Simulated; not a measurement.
# O3BaC, PBEsol: a self-consistent calculation at fixed positions

Program: an electronic-structure code (development build), plane waves with its own PAW datasets. The cell is a known structure type with other elements put in, then strained and with its atoms displaced. It was generated, and needn't be a real material.

## Input

Lengths are in Å, energies in eV and positions fractional. Keys for the starting density, mixing and convergence are left out.

```yaml
crystal:
  lattice:
    - [4.046637, -0.046607, 0.064102]
    - [-0.046607, 4.034634, -0.026391]
    - [0.064102, -0.026391, 3.958188]
  atoms:
    - { symbol: O, position: [0.95212, 0.513034, 0.479879] }
    - { symbol: O, position: [0.437928, 0.988558, 0.500969] }
    - { symbol: O, position: [0.491677, 0.462352, 0.009794] }
    - { symbol: Ba, position: [0.962508, 0.978792, 0.984927] }
    - { symbol: C, position: [0.577646, 0.485376, 0.416511] }
kpoints:
  mp_grid: { grid: [5, 5, 5], shift: [0.0, 0.5, 0.0] }
magnetization:
  spin_polarized: false
scf:
  occupations: { method: fermi_dirac, width: 0.0169 }
  lower_state_search: "off"
hamiltonian:
  pseudopotentials: { kind: paw }
  xc: pbesol
basis:
  ecutwfc: 420
```

## Result

- Free energy: -7788.0648 eV per cell, -1557.6130 eV per atom (its zero depends on the PAW datasets)
- Energy extrapolated to zero smearing: -7788.0637 eV per cell
- Valence electrons: 32
- k-points at the start of the run: 63
- Spin: not polarised

Electrons near each atom are the smooth valence density's integral over a sphere (radii in Å: O 0.95, Ba 1.40, C 1.06). The spheres may overlap, only waves up to 11 Å⁻¹ are summed, and the values aren't ionic charges.

| Atom | Electrons |
|---|---|
| O 1 | 5.57 |
| O 2 | 5.38 |
| O 3 | 5.48 |
| Ba 4 | 7.41 |
| C 5 | 3.41 |

Long-wave Fourier components of the smooth valence density, as the integral over the cell of the density times exp(-iG·r), in electrons:

| h k l | d, Å | Re | Im |
|---|---|---|---|
| 1 0 0 | 4.044 | -2.10 | 1.77 |
| 0 1 0 | 4.034 | -2.24 | 0.06 |
| 0 0 1 | 3.956 | -2.10 | -1.73 |
| 1 -1 0 | 2.889 | 0.91 | -4.45 |
| 1 0 1 | 2.874 | 0.62 | 0.96 |
| 0 1 -1 | 2.842 | 0.62 | -3.11 |
| 1 1 0 | 2.824 | 0.64 | -1.22 |
| 0 1 1 | 2.807 | 0.26 | 0.91 |
| 1 0 -1 | 2.784 | -0.53 | -0.71 |
| 1 -1 1 | 2.369 | 10.6 | 2.46 |
| 1 1 1 | 2.313 | 10.2 | 4.18 |
| 1 -1 -1 | 2.299 | 11.3 | 2.81 |
| 1 1 -1 | 2.284 | 10.6 | 4.61 |
| 2 0 0 | 2.022 | 8.93 | 3.69 |

This state isn't known to be the ground state.
